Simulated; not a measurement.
# Ag3Bi3Se6, a composed functional: a self-consistent calculation at fixed positions

Program: an electronic-structure code (development build), plane waves with its own PAW datasets. The cell is a slab in vacuum. It was generated, and needn't be a real material.

## Input

Lengths are in Å, energies in eV and positions fractional. Keys for the starting density, mixing and convergence are left out.

```yaml
crystal:
  lattice:
    - [4.205232, 0.0, 0.0]
    - [-2.102585, 3.64234, 0.0]
    - [0.0, 0.0, 36.05609854]
  atoms:
    - { symbol: Ag, position: [0.027055, 0.102271, 0.23574375] }
    - { symbol: Ag, position: [0.653133, 0.316954, 0.43116003] }
    - { symbol: Ag, position: [0.27964, 0.621158, 0.61855932] }
    - { symbol: Bi, position: [0.372224, 0.729281, 0.33405852] }
    - { symbol: Bi, position: [0.022786, 0.061972, 0.52521688] }
    - { symbol: Bi, position: [0.577181, 0.426453, 0.69534815] }
    - { symbol: Se, position: [0.112058, 0.138594, 0.39045229] }
    - { symbol: Se, position: [0.638595, 0.390547, 0.56719407] }
    - { symbol: Se, position: [0.259581, 0.684341, 0.76425625] }
    - { symbol: Se, position: [0.562311, 0.336175, 0.29280727] }
    - { symbol: Se, position: [0.290287, 0.728321, 0.46580846] }
    - { symbol: Se, position: [0.942706, 0.989956, 0.65722549] }
kpoints:
  mp_grid: { grid: [5, 5, 1], shift: [0.0, 0.0, 0.0] }
magnetization:
  spin_polarized: false
scf:
  occupations: { method: gaussian, width: 0.0757 }
  lower_state_search: "off"
hamiltonian:
  pseudopotentials: { kind: paw }
  xc: { exchange: rpw86, correlation: none }
efield:
  axis: 3
  dipole_correction: true
  amplitude: 0.28
basis:
  ecutwfc: 420
```

## Result

- Free energy: -92474.8772 eV per cell, -7706.2398 eV per atom (its zero depends on the PAW datasets)
- Energy extrapolated to zero smearing: -92474.8694 eV per cell
- Valence electrons: 198
- k-points at the start of the run: 13
- Spin: not polarised

Electrons near each atom are the smooth valence density's integral over a sphere (radii in Å: Ag 1.40, Bi 1.40, Se 1.40). The spheres may overlap, only waves up to 11 Å⁻¹ are summed, and the values aren't ionic charges.

| Atom | Electrons |
|---|---|
| Ag 1 | 17.75 |
| Ag 2 | 18.10 |
| Ag 3 | 17.95 |
| Bi 4 | 12.73 |
| Bi 5 | 12.68 |
| Bi 6 | 12.76 |
| Se 7 | 14.99 |
| Se 8 | 15.05 |
| Se 9 | 14.54 |
| Se 10 | 15.06 |
| Se 11 | 14.99 |
| Se 12 | 15.22 |

Long-wave Fourier components of the smooth valence density, as its integral over the cell times exp(-iG·r), in electrons:

| h k l | d, Å | Re | Im |
|---|---|---|---|
| 0 0 1 | 36.056 | -111 | -3.66 |
| 0 0 2 | 18.028 | -16.8 | -2.15 |
| 0 0 3 | 12.019 | 27.9 | 3.80 |
| 0 0 4 | 9.014 | 7.94 | 9.29 |
| 0 0 5 | 7.211 | 7.10 | -21.5 |
| 0 0 6 | 6.009 | -21.8 | 15.6 |
| 0 0 7 | 5.151 | 0.39 | 1.32 |
| 0 0 8 | 4.507 | -3.17 | -12.3 |
| 0 0 9 | 4.006 | 29.5 | 11.7 |
| 0 1 0 | 3.642 | -7.84 | -13.7 |
| 1 0 0 | 3.642 | -4.45 | -21.8 |
| 1 -1 0 | 3.642 | 9.91 | -0.31 |
| 0 1 1 | 3.624 | -22.4 | -8.56 |
| 0 1 -1 | 3.624 | 37.2 | 28.1 |

This state isn't known to be the ground state.
